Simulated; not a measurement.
# HgN2Cl2Be2O2, PBE: a self-consistent calculation at fixed positions

Program: an electronic-structure code (development build), plane waves with its own PAW datasets. The cell is a stack of two films. It was generated, and needn't be a real material.

## Input

Lengths are in Å, energies in eV and positions fractional. Keys for the starting density, mixing and convergence are left out.

```yaml
crystal:
  lattice:
    - [4.377315, 0.077231, 0.006873]
    - [-0.08952, -5.006849, -0.091444]
    - [0.012521, 0.143717, 7.76639]
  atoms:
    - { symbol: Hg, position: [0.874962, 0.29564, 0.09993] }
    - { symbol: "N", position: [0.865699, 0.558672, 0.673035] }
    - { symbol: "N", position: [0.840729, 0.074962, 0.292778] }
    - { symbol: Cl, position: [0.356806, 0.567656, 0.291604] }
    - { symbol: Cl, position: [0.339297, 0.055225, 0.671251] }
    - { symbol: Be, position: [0.168259, 0.269329, 0.883978] }
    - { symbol: Be, position: [0.46579, 0.765112, 0.859754] }
    - { symbol: O, position: [0.162677, 0.656483, 0.872373] }
    - { symbol: O, position: [0.489747, 0.146714, 0.855856] }
kpoints:
  mp_grid: { grid: [4, 4, 3], shift: [0.5, 0.0, 0.5] }
magnetization:
  spin_polarized: false
scf:
  occupations: { method: fermi_dirac }
  lower_state_search: "off"
hamiltonian:
  pseudopotentials: { kind: paw }
  xc: pbe
basis:
  ecutwfc: 420
```

## Result

- Free energy: -18046.6112 eV per cell, -2005.1790 eV per atom (its zero depends on the PAW datasets)
- Energy extrapolated to zero smearing: -18046.4792 eV per cell
- Valence electrons: 60
- k-points at the start of the run: 24
- Spin: not polarised

Electrons near each atom are the smooth valence density's integral over a sphere (radii in Å: Hg 1.40, N 1.02, Cl 1.28, Be 1.31, O 0.95). The spheres may overlap, only waves up to 11 Å⁻¹ are summed, and the values aren't ionic charges.

| Atom | Electrons |
|---|---|
| Hg 1 | 18.82 |
| N 2 | 4.14 |
| N 3 | 4.41 |
| Cl 4 | 6.02 |
| Cl 5 | 6.65 |
| Be 6 | 3.06 |
| Be 7 | 3.20 |
| O 8 | 5.65 |
| O 9 | 5.83 |

Long-wave Fourier components of the smooth valence density, as its integral over the cell times exp(-iG·r), in electrons:

| h k l | d, Å | Re | Im |
|---|---|---|---|
| 0 0 1 | 7.763 | 16.4 | -1.01 |
| 0 1 0 | 5.002 | -4.69 | -15.5 |
| 1 0 0 | 4.375 | 7.49 | 3.48 |
| 0 1 -1 | 4.277 | 4.51 | -16.0 |
| 0 1 1 | 4.136 | -12.0 | -7.20 |
| 0 0 2 | 3.881 | -8.87 | -5.16 |
| 1 0 1 | 3.815 | 17.5 | -2.44 |
| 1 0 -1 | 3.808 | -3.19 | 12.3 |
| 1 -1 0 | 3.353 | -19.6 | 4.10 |
| 1 1 0 | 3.237 | 5.36 | -4.88 |
| 0 1 -2 | 3.122 | 10.4 | -6.62 |
| 1 -1 1 | 3.108 | 5.18 | 3.17 |
| 1 -1 -1 | 3.049 | -30.7 | 5.80 |
| 0 1 2 | 3.013 | -13.0 | -0.27 |

This state isn't known to be the ground state.
